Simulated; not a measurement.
# CsVO3, HSE06: a self-consistent calculation at fixed positions

Program: an electronic-structure code (development build), plane waves with its own PAW datasets. The cell is a known structure type with other elements put in, at an estimated volume. It was generated, and needn't be a real material.

## Input

Lengths are in Å, energies in eV and positions fractional. Keys for the starting density, mixing and convergence are left out.

```yaml
crystal:
  lattice:
    - [-4.09009559, 0.0, 0.0]
    - [0.0, -2.91368535, 2.92400604]
    - [0.0, 2.91368535, 2.92400604]
  atoms:
    - { symbol: Cs, position: [0.0, 0.0, 0.0] }
    - { symbol: V, position: [0.5, 0.517, 0.517], spin: 2.0 }
    - { symbol: O, position: [0.0, 0.489, 0.489] }
    - { symbol: O, position: [0.5, 0.99233, 0.50453] }
    - { symbol: O, position: [0.5, 0.50453, 0.99233] }
kpoints:
  mp_grid: { grid: [5, 4, 4], shift: [0, 0, 0] }
magnetization:
  spin_polarized: true
scf:
  occupations: { method: cold, width: 0.0139 }
hamiltonian:
  pseudopotentials: { kind: paw }
  xc: hse06
basis:
  ecutwfc: 420
```

## Result

- Free energy: -10288.3391 eV per cell, -2057.6678 eV per atom (its zero depends on the PAW datasets)
- Energy extrapolated to zero smearing: -10288.3391 eV per cell
- Valence electrons: 40
- k-points at the start of the run: 21
- Spin: collinear
- Total spin moment of the cell: about 0.0 μB

Electrons near each atom are the smooth valence density's integral over a sphere (radii in Å: Cs 1.40, V 1.40, O 0.95). The spheres may overlap, only waves up to 11 Å⁻¹ are summed, and the values aren't ionic charges. The spin moments are the program's own, from other spheres that don't overlap.

| Atom | Electrons | Spin moment, μB |
|---|---|---|
| Cs 1 | 6.81 | 0.01 |
| V 2 | 12.26 | -0.19 |
| O 3 | 5.59 | 0.06 |
| O 4 | 5.58 | 0.08 |
| O 5 | 5.58 | 0.08 |

Long-wave Fourier components of the smooth valence density, as its integral over the cell times exp(-iG·r), in electrons:

| h k l | d, Å | Re | Im |
|---|---|---|---|
| 0 0 1 | 4.128 | -9.81 | 1.11 |
| 0 1 0 | 4.128 | -9.81 | 1.11 |
| 1 0 0 | 4.090 | -9.84 | 0.00 |
| 0 1 1 | 2.924 | 6.07 | -1.32 |
| 0 1 -1 | 2.914 | 6.29 | 0.00 |
| 1 0 1 | 2.905 | 6.19 | -1.51 |
| 1 0 -1 | 2.905 | 6.19 | 1.51 |
| 1 1 0 | 2.905 | 6.19 | -1.51 |
| 1 -1 0 | 2.905 | 6.19 | 1.51 |
| 1 1 1 | 2.379 | 6.09 | 2.13 |
| 1 -1 -1 | 2.379 | 6.09 | -2.13 |
| 1 1 -1 | 2.373 | 5.92 | 0.00 |
| 1 -1 1 | 2.373 | 5.92 | 0.00 |
| 0 0 2 | 2.064 | 15.7 | -0.65 |

This state isn't known to be the ground state. A hybrid can settle in a wrong state on a partly filled d or f shell, so these values are doubtful.
